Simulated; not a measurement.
# S4Ga2Ag2, PBEsol: a self-consistent calculation at fixed positions

Program: an electronic-structure code (development build), plane waves with its own PAW datasets. The cell is strained, with displaced atoms. It was generated, and needn't be a real material.

## Input

Lengths are in Å, energies in eV and positions fractional. Keys for the starting density, mixing and convergence are left out.

```yaml
crystal:
  lattice:
    - [3.972071, 3.9744, -0.001607]
    - [3.96709, -3.969408, -0.005523]
    - [3.825979, 2.1e-05, -4.83371]
  atoms:
    - { symbol: S, position: [0.010602, 0.693974, 0.759188] }
    - { symbol: S, position: [0.656209, 0.963912, 0.255435] }
    - { symbol: Ga, position: [0.557623, 0.353978, 0.019865] }
    - { symbol: Ga, position: [0.393527, 0.623391, 0.489605] }
    - { symbol: S, position: [0.503843, 0.311855, 0.696146] }
    - { symbol: S, position: [0.289779, 0.46896, 0.214704] }
    - { symbol: Ag, position: [0.135208, 0.934559, 0.048172] }
    - { symbol: Ag, position: [0.906998, 0.115948, 0.431613] }
kpoints:
  mp_grid: { grid: [4, 4, 4], shift: [0.0, 0.0, 0.0] }
magnetization:
  spin_polarized: false
scf:
  occupations: { method: tetrahedron }
  lower_state_search: "off"
hamiltonian:
  pseudopotentials: { kind: paw }
  xc: pbesol
basis:
  ecutwfc: 420
```

## Result

- Free energy: -26069.8249 eV per cell, -3258.7281 eV per atom (its zero depends on the PAW datasets)
- Valence electrons: 88
- k-points at the start of the run: 36
- Spin: not polarised

Electrons near each atom are the smooth valence density's integral over a sphere (radii in Å: S 1.32, Ga 1.40, Ag 1.40). The spheres may overlap, only waves up to 11 Å⁻¹ are summed, and the values aren't ionic charges.

| Atom | Electrons |
|---|---|
| S 1 | 5.34 |
| S 2 | 5.85 |
| Ga 3 | 13.04 |
| Ga 4 | 13.28 |
| S 5 | 5.79 |
| S 6 | 5.99 |
| Ag 7 | 18.13 |
| Ag 8 | 18.18 |

Long-wave Fourier components of the smooth valence density, as the integral over the cell of the density times exp(-iG·r), in electrons:

| h k l | d, Å | Re | Im |
|---|---|---|---|
| 1 0 0 | 4.902 | 1.63 | -6.97 |
| 0 1 0 | 4.894 | 8.92 | -5.07 |
| 0 0 1 | 4.830 | 0.27 | -13.6 |
| 1 0 1 | 4.812 | -2.24 | -13.1 |
| 0 1 1 | 4.811 | 0.39 | -10.3 |
| 1 -1 0 | 3.972 | 12.7 | 0.53 |
| 1 1 1 | 3.968 | -5.29 | -6.76 |
| 1 1 0 | 3.110 | 39.9 | 6.42 |
| 1 -1 -1 | 3.069 | -8.76 | -36.1 |
| 1 -1 1 | 3.066 | 13.1 | -42.7 |
| 1 1 2 | 3.024 | 37.7 | -9.34 |
| 1 0 -1 | 2.820 | -1.91 | -3.83 |
| 0 1 -1 | 2.817 | 5.39 | 7.34 |
| 2 0 1 | 2.809 | -2.12 | -30.3 |

This state isn't known to be the ground state.
